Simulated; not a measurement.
# RbF6HgK2, a composed functional: a self-consistent calculation at fixed positions

Program: an electronic-structure code (development build), plane waves with its own PAW datasets. The cell is a known structure type with other elements put in, then strained and with its atoms displaced. It was generated, and needn't be a real material.

## Input

Lengths are in Å, energies in eV and positions fractional. Keys for the starting density, mixing and convergence are left out.

```yaml
crystal:
  lattice:
    - [-0.001433, 4.592629, 4.596716]
    - [4.596325, -0.000949, 4.596231]
    - [4.600996, 4.596815, -0.005619]
  atoms:
    - { symbol: Rb, position: [0.542276, 0.47581, 0.512557] }
    - { symbol: F, position: [0.761742, 0.203417, 0.265417] }
    - { symbol: F, position: [0.235485, 0.783046, 0.187943] }
    - { symbol: F, position: [0.223392, 0.740407, 0.786742] }
    - { symbol: F, position: [0.779016, 0.253925, 0.753967] }
    - { symbol: F, position: [0.224844, 0.222142, 0.77453] }
    - { symbol: F, position: [0.778883, 0.767677, 0.231361] }
    - { symbol: Hg, position: [0.032087, 0.00335, 0.914175] }
    - { symbol: K, position: [0.262967, 0.236721, 0.203027] }
    - { symbol: K, position: [0.694093, 0.767068, 0.743364] }
kpoints:
  mp_grid: { grid: [4, 4, 4], shift: [0.0, 0.0, 0.5] }
magnetization:
  spin_polarized: false
scf:
  occupations: { method: fermi_dirac }
  lower_state_search: "off"
hamiltonian:
  pseudopotentials: { kind: paw }
  xc: { exchange: r2scan, correlation: pbe }
basis:
  ecutwfc: 500
```

## Result

- Free energy: -25049.5832 eV per cell, -2504.9583 eV per atom (its zero depends on the PAW datasets)
- Energy extrapolated to zero smearing: -25049.4892 eV per cell
- Valence electrons: 89
- k-points at the start of the run: 32
- Spin: not polarised

Electrons near each atom are the smooth valence density's integral over a sphere (radii in Å: Rb 1.40, F 0.96, Hg 1.40, K 1.40). The spheres may overlap, only waves up to 11 Å⁻¹ are summed, and the values aren't ionic charges.

| Atom | Electrons |
|---|---|
| Rb 1 | 7.66 |
| F 2 | 6.69 |
| F 3 | 6.68 |
| F 4 | 6.85 |
| F 5 | 6.81 |
| F 6 | 6.78 |
| F 7 | 6.70 |
| Hg 8 | 19.14 |
| K 9 | 7.77 |
| K 10 | 7.78 |

Long-wave Fourier components of the smooth valence density, as its integral over the cell times exp(-iG·r), in electrons:

| h k l | d, Å | Re | Im |
|---|---|---|---|
| 0 0 1 | 5.315 | 14.7 | 9.42 |
| 1 0 0 | 5.308 | 12.4 | -1.91 |
| 0 1 0 | 5.308 | 15.9 | -1.16 |
| 1 1 1 | 5.306 | 15.6 | 6.41 |
| 0 1 1 | 4.599 | 20.2 | 7.08 |
| 1 1 0 | 4.599 | 21.6 | -5.24 |
| 1 0 1 | 4.595 | 22.0 | -4.44 |
| 1 0 -1 | 3.254 | 13.5 | -15.1 |
| 0 1 -1 | 3.253 | 15.6 | -1.31 |
| 1 1 2 | 3.252 | 12.7 | 12.4 |
| 1 2 1 | 3.250 | 16.8 | 2.48 |
| 1 -1 0 | 3.250 | 16.5 | -2.52 |
| 2 1 1 | 3.249 | 16.8 | 5.48 |
| 1 1 -1 | 2.775 | -0.01 | -8.35 |

This state isn't known to be the ground state.
